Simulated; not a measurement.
# Ca4Si6Na2, a composed functional: a self-consistent calculation at fixed positions

Program: an electronic-structure code (development build), plane waves with its own PAW datasets. The cell is a known structure type with other elements put in, at an estimated volume. It was generated, and needn't be a real material.

## Input

Lengths are in Å, energies in eV and positions fractional. Keys for the starting density, mixing and convergence are left out.

```yaml
crystal:
  lattice:
    - [-4.243752, 7.344779, 0.0]
    - [4.243752, 0.0, 4.412686]
    - [4.243752, 7.344779, 0.0]
  atoms:
    - { symbol: Ca, position: [0.24885, 0.4977, 0.75115] }
    - { symbol: Ca, position: [0.75115, 0.5023, 0.24885] }
    - { symbol: Ca, position: [0.25, 0.5, 0.25] }
    - { symbol: Ca, position: [0.75, 0.5, 0.75] }
    - { symbol: Si, position: [0.83667, 0.0, 0.32473] }
    - { symbol: Si, position: [0.16333, 0.0, 0.67527] }
    - { symbol: Si, position: [0.67527, 0.0, 0.16333] }
    - { symbol: Si, position: [0.32473, 0.0, 0.83667] }
    - { symbol: Si, position: [0.1618, 0.0, 0.1618] }
    - { symbol: Si, position: [0.8382, 0.0, 0.8382] }
    - { symbol: Na, position: [0.66668, 0.0, 0.66668] }
    - { symbol: Na, position: [0.33332, 0.0, 0.33332] }
kpoints:
  mp_grid: { grid: [3, 4, 3], shift: [0.5, 0.0, 0.5] }
magnetization:
  spin_polarized: false
scf:
  occupations: { method: fermi_dirac, width: 0.015 }
  lower_state_search: "off"
hamiltonian:
  pseudopotentials: { kind: paw }
  xc: { exchange: r2scan, correlation: pbesol }
basis:
  ecutwfc: 500
```

## Result

- Free energy: -14132.5130 eV per cell, -1177.7094 eV per atom (its zero depends on the PAW datasets)
- Energy extrapolated to zero smearing: -14132.5118 eV per cell
- Valence electrons: 82
- k-points at the start of the run: 14
- Spin: not polarised

Electrons near each atom are the smooth valence density's integral over a sphere (radii in Å: Ca 1.40, Si 1.40, Na 1.40). The spheres may overlap, only waves up to 11 Å⁻¹ are summed, and the values aren't ionic charges.

| Atom | Electrons |
|---|---|
| Ca 1 | 8.36 |
| Ca 2 | 8.36 |
| Ca 3 | 8.34 |
| Ca 4 | 8.34 |
| Si 5 | 3.40 |
| Si 6 | 3.40 |
| Si 7 | 3.40 |
| Si 8 | 3.40 |
| Si 9 | 3.39 |
| Si 10 | 3.39 |
| Na 11 | 8.70 |
| Na 12 | 8.70 |

Long-wave Fourier components of the smooth valence density, as its integral over the cell times exp(-iG·r), in electrons:

| h k l | d, Å | Re | Im |
|---|---|---|---|
| 1 0 1 | 7.345 | -4.30 | 0.00 |
| 0 0 1 | 5.647 | -4.52 | 0.00 |
| 0 1 1 | 5.647 | -4.52 | 0.00 |
| 1 0 0 | 5.647 | -4.52 | 0.00 |
| 1 -1 0 | 5.647 | -4.52 | 0.00 |
| 0 1 0 | 4.413 | 0.12 | 0.00 |
| 1 -1 -1 | 4.244 | 10.6 | 0.00 |
| 1 0 2 | 3.823 | 10.9 | 0.00 |
| 2 -1 1 | 3.823 | 10.9 | 0.00 |
| 1 1 2 | 3.823 | 10.9 | 0.00 |
| 2 0 1 | 3.823 | 10.9 | 0.00 |
| 1 1 1 | 3.783 | -5.14 | 0.00 |
| 1 -1 1 | 3.783 | -5.14 | 0.00 |
| 0 1 2 | 3.675 | 13.1 | 0.00 |

This state isn't known to be the ground state.
